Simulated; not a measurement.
# YIr2Si2, a composed functional: a self-consistent calculation at fixed positions

Program: an electronic-structure code (development build), plane waves with its own PAW datasets. The cell is strained, with displaced atoms. It was generated, and needn't be a real material.

## Input

Lengths are in Å, energies in eV and positions fractional. Keys for the starting density, mixing and convergence are left out.

```yaml
crystal:
  lattice:
    - [0.009558, 4.049817, 0.001382]
    - [4.046215, 0.009558, 0.020704]
    - [2.002569, 2.027998, -4.937602]
  atoms:
    - { symbol: "Y", position: [0.990536, 0.000543, 0.005367] }
    - { symbol: Ir, position: [0.738195, 0.284557, 0.50795] }
    - { symbol: Ir, position: [0.324661, 0.82979, 0.481851] }
    - { symbol: Si, position: [0.471248, 0.353841, 0.251855] }
    - { symbol: Si, position: [0.620126, 0.574098, 0.796753] }
kpoints:
  mp_grid: { grid: [5, 5, 4], shift: [0.0, 0.5, 0.5] }
magnetization:
  spin_polarized: false
scf:
  occupations: { method: fermi_dirac }
  lower_state_search: "off"
hamiltonian:
  pseudopotentials: { kind: paw }
  xc: { exchange: { rpbe: 0.38, rpw86: 0.62 }, correlation: pbe }
basis:
  ecutwfc: 420
```

## Result

- Free energy: -29141.4187 eV per cell, -5828.2837 eV per atom (its zero depends on the PAW datasets)
- Energy extrapolated to zero smearing: -29141.3870 eV per cell
- Valence electrons: 53
- k-points at the start of the run: 50
- Spin: not polarised

Electrons near each atom are the smooth valence density's integral over a sphere (radii in Å: Y 1.40, Ir 1.40, Si 1.40). The spheres may overlap, only waves up to 11 Å⁻¹ are summed, and the values aren't ionic charges.

| Atom | Electrons |
|---|---|
| Y 1 | 8.98 |
| Ir 2 | 16.48 |
| Ir 3 | 16.45 |
| Si 4 | 5.22 |
| Si 5 | 4.01 |

Long-wave Fourier components of the smooth valence density, as its integral over the cell times exp(-iG·r), in electrons:

| h k l | d, Å | Re | Im |
|---|---|---|---|
| 0 0 1 | 4.948 | -18.8 | -1.31 |
| 0 1 0 | 3.759 | 7.11 | -1.88 |
| 1 0 0 | 3.749 | -2.88 | 2.60 |
| 1 0 1 | 3.747 | 9.22 | 0.34 |
| 0 1 1 | 3.732 | 2.54 | 0.03 |
| 1 1 1 | 2.869 | -8.77 | 8.81 |
| 1 -1 0 | 2.856 | -12.1 | -3.81 |
| 0 1 -1 | 2.570 | 1.43 | 1.87 |
| 1 0 -1 | 2.558 | 10.3 | -0.99 |
| 1 0 2 | 2.557 | 3.25 | -0.34 |
| 0 1 2 | 2.544 | 4.53 | -0.21 |
| 1 1 0 | 2.490 | 17.0 | -7.58 |
| 1 -1 1 | 2.481 | 19.6 | 3.38 |
| 0 0 2 | 2.474 | 18.6 | 1.13 |

This state isn't known to be the ground state.
